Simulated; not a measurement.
# F4S8, r2SCAN: a self-consistent calculation at fixed positions

Program: an electronic-structure code (development build), plane waves with its own PAW datasets. The cell is a known structure type with other elements put in, at an estimated volume, with no exact symmetry. It was generated, and needn't be a real material.

## Input

Lengths are in Å, energies in eV and positions fractional. Keys for the starting density, mixing and convergence are left out.

```yaml
crystal:
  lattice:
    - [5.29901777, 0.00327955, 0.01905723]
    - [0.0018245, 2.96925381, -0.00577858]
    - [0.04268264, -0.02325794, 12.04275272]
  atoms:
    - { symbol: F, position: [0.539919, 0.937763, 0.99435] }
    - { symbol: F, position: [0.426232, 0.469681, 0.488654] }
    - { symbol: F, position: [0.887061, 0.437864, 0.009225] }
    - { symbol: F, position: [0.092824, 0.981613, 0.518222] }
    - { symbol: S, position: [0.28174, 0.464651, 0.12012] }
    - { symbol: S, position: [0.701803, 0.96135, 0.580194] }
    - { symbol: S, position: [0.375511, 0.05392, 0.33214] }
    - { symbol: S, position: [0.619751, 0.478276, 0.847825] }
    - { symbol: S, position: [0.827889, 0.450126, 0.412155] }
    - { symbol: S, position: [0.157285, 0.973861, 0.885489] }
    - { symbol: S, position: [0.832273, 0.998053, 0.144555] }
    - { symbol: S, position: [0.222114, 0.62781, 0.64109] }
kpoints:
  mp_grid: { grid: [4, 6, 2], shift: [0.0, 0.5, 0.5] }
magnetization:
  spin_polarized: false
scf:
  occupations: { method: fermi_dirac }
  lower_state_search: "off"
hamiltonian:
  pseudopotentials: { kind: paw }
  xc: r2scan
basis:
  ecutwfc: 500
```

## Result

- Free energy: -10462.1376 eV per cell, -871.8448 eV per atom (its zero depends on the PAW datasets)
- Energy extrapolated to zero smearing: -10461.9727 eV per cell
- Valence electrons: 76
- k-points at the start of the run: 24
- Spin: not polarised

Electrons near each atom are the smooth valence density's integral over a sphere (radii in Å: F 0.96, S 1.32). The spheres may overlap, only waves up to 11 Å⁻¹ are summed, and the values aren't ionic charges.

| Atom | Electrons |
|---|---|
| F 1 | 6.60 |
| F 2 | 6.66 |
| F 3 | 6.61 |
| F 4 | 6.67 |
| S 5 | 4.77 |
| S 6 | 4.88 |
| S 7 | 4.78 |
| S 8 | 4.74 |
| S 9 | 4.88 |
| S 10 | 4.76 |
| S 11 | 4.78 |
| S 12 | 4.90 |

Long-wave Fourier components of the smooth valence density, as its integral over the cell times exp(-iG·r), in electrons:

| h k l | d, Å | Re | Im |
|---|---|---|---|
| 0 0 1 | 12.043 | -0.94 | -0.62 |
| 0 0 2 | 6.021 | 25.3 | -1.28 |
| 1 0 0 | 5.299 | -2.87 | -1.14 |
| 1 0 1 | 4.863 | 1.14 | 7.58 |
| 1 0 -1 | 4.837 | -0.86 | 7.57 |
| 0 0 3 | 4.014 | -3.72 | 1.78 |
| 1 0 2 | 3.992 | -0.77 | -2.12 |
| 1 0 -2 | 3.964 | 1.27 | 7.28 |
| 1 0 3 | 3.211 | 0.44 | 4.97 |
| 1 0 -3 | 3.189 | -4.19 | 5.16 |
| 0 0 4 | 3.011 | 5.96 | -2.73 |
| 0 1 0 | 2.969 | 0.76 | -0.12 |
| 0 1 -1 | 2.885 | 3.25 | -0.31 |
| 0 1 1 | 2.880 | -3.22 | -0.36 |

This state isn't known to be the ground state.
